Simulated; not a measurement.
# Al2Si2Na2, a composed functional: a self-consistent calculation at fixed positions

Program: an electronic-structure code (development build), plane waves with its own PAW datasets. The cell is strained, with displaced atoms. It was generated, and needn't be a real material.

## Input

Lengths are in Å, energies in eV and positions fractional. Keys for the starting density, mixing and convergence are left out.

```yaml
crystal:
  lattice:
    - [4.38704, -0.03852, 0.084229]
    - [-0.03852, 4.202103, -0.043601]
    - [0.150308, -0.077807, 7.305741]
  atoms:
    - { symbol: Al, position: [0.706069, 0.276046, 0.986037] }
    - { symbol: Al, position: [0.219926, 0.749136, 0.98131] }
    - { symbol: Si, position: [0.236583, 0.262626, 0.20727] }
    - { symbol: Si, position: [0.753984, 0.741002, 0.78635] }
    - { symbol: Na, position: [0.272419, 0.246131, 0.634501] }
    - { symbol: Na, position: [0.772612, 0.743145, 0.390109] }
kpoints:
  mp_grid: { grid: [4, 4, 3], shift: [0.5, 0.5, 0.0] }
magnetization:
  spin_polarized: false
scf:
  occupations: { method: fermi_dirac, width: 0.0677 }
  lower_state_search: "off"
hamiltonian:
  pseudopotentials: { kind: paw }
  xc: { exchange: b88, correlation: pbe }
basis:
  ecutwfc: 420
```

## Result

- Free energy: -5334.3349 eV per cell, -889.0558 eV per atom (its zero depends on the PAW datasets)
- Energy extrapolated to zero smearing: -5334.3337 eV per cell
- Valence electrons: 32
- k-points at the start of the run: 24
- Spin: not polarised

Electrons near each atom are the smooth valence density's integral over a sphere (radii in Å: Al 1.40, Si 1.40, Na 1.40). The spheres may overlap, only waves up to 11 Å⁻¹ are summed, and the values aren't ionic charges.

| Atom | Electrons |
|---|---|
| Al 1 | 2.04 |
| Al 2 | 2.01 |
| Si 3 | 3.18 |
| Si 4 | 3.34 |
| Na 5 | 8.25 |
| Na 6 | 8.24 |

Long-wave Fourier components of the smooth valence density, as the integral over the cell of the density times exp(-iG·r), in electrons:

| h k l | d, Å | Re | Im |
|---|---|---|---|
| 0 0 1 | 7.300 | -5.80 | 1.40 |
| 1 0 0 | 4.384 | 0.17 | 0.00 |
| 0 1 0 | 4.201 | -0.68 | 0.04 |
| 1 0 1 | 3.826 | 6.02 | -2.41 |
| 1 0 -1 | 3.695 | -6.47 | 0.64 |
| 0 1 -1 | 3.674 | -6.48 | -1.18 |
| 0 0 2 | 3.650 | -0.82 | 0.13 |
| 0 1 1 | 3.609 | 6.38 | -0.49 |
| 1 -1 0 | 3.060 | 14.6 | -2.61 |
| 1 1 0 | 3.007 | -14.5 | 1.55 |
| 1 -1 1 | 2.866 | -9.18 | 2.11 |
| 1 0 2 | 2.861 | -13.5 | 3.72 |
| 1 1 1 | 2.793 | 9.29 | -1.56 |
| 0 1 -2 | 2.784 | 13.5 | 2.37 |

This state isn't known to be the ground state.
